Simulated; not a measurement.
# Ni2Br4, PBE: a self-consistent calculation at fixed positions

Program: an electronic-structure code (development build), plane waves with its own PAW datasets. The cell is strained, with displaced atoms. It was generated, and needn't be a real material.

## Input

Lengths are in Å, energies in eV and positions fractional. Keys for the starting density, mixing and convergence are left out.

```yaml
crystal:
  lattice:
    - [5.759966, 3.276676, -0.021047]
    - [-1.906493, 3.253301, -0.022523]
    - [-1.912029, 1.038533, 6.272024]
  atoms:
    - { symbol: Ni, position: [0.023472, 0.954314, 0.048095] }
    - { symbol: Ni, position: [0.501675, 0.526094, 0.963272] }
    - { symbol: Br, position: [0.134524, 0.66748, 0.797333] }
    - { symbol: Br, position: [0.602279, 0.045146, 0.776543] }
    - { symbol: Br, position: [0.355312, 0.861911, 0.239614] }
    - { symbol: Br, position: [0.945971, 0.351365, 0.265266] }
kpoints:
  mp_grid: { grid: [3, 5, 3], shift: [0.0, 0.5, 0.5] }
magnetization:
  spin_polarized: false
scf:
  occupations: { method: fermi_dirac }
  lower_state_search: "off"
hamiltonian:
  pseudopotentials: { kind: paw }
  xc: pbe
basis:
  ecutwfc: 420
```

## Result

- Free energy: -22812.5710 eV per cell, -3802.0952 eV per atom (its zero depends on the PAW datasets)
- Energy extrapolated to zero smearing: -22812.3839 eV per cell
- Valence electrons: 64
- k-points at the start of the run: 23
- Spin: not polarised

Electrons near each atom are the smooth valence density's integral over a sphere (radii in Å: Ni 1.38, Br 1.40). The spheres may overlap, only waves up to 11 Å⁻¹ are summed, and the values aren't ionic charges.

| Atom | Electrons |
|---|---|
| Ni 1 | 17.45 |
| Ni 2 | 17.38 |
| Br 3 | 6.05 |
| Br 4 | 6.15 |
| Br 5 | 6.05 |
| Br 6 | 6.05 |

Long-wave Fourier components of the smooth valence density, as the integral over the cell of the density times exp(-iG·r), in electrons:

| h k l | d, Å | Re | Im |
|---|---|---|---|
| 1 0 0 | 6.519 | 0.92 | -5.82 |
| 0 0 1 | 6.279 | 34.5 | -1.46 |
| 1 0 -1 | 4.992 | 1.59 | 7.68 |
| 1 0 1 | 4.165 | -2.91 | -13.0 |
| 0 1 0 | 3.623 | 1.54 | 8.59 |
| 0 1 1 | 3.599 | -1.81 | 1.71 |
| 2 0 0 | 3.259 | 29.7 | -5.51 |
| 1 -1 -1 | 3.242 | 25.3 | -3.00 |
| 1 1 0 | 3.219 | 26.4 | -1.13 |
| 0 0 2 | 3.140 | 12.3 | 1.21 |
| 2 0 -1 | 3.132 | 16.3 | -3.66 |
| 1 -1 0 | 3.117 | 14.8 | -1.66 |
| 1 1 1 | 3.067 | 16.6 | -0.78 |
| 1 0 -2 | 3.051 | -0.40 | 12.7 |

This state isn't known to be the ground state. Spin polarisation was switched off, and a magnetic state may lie much lower.
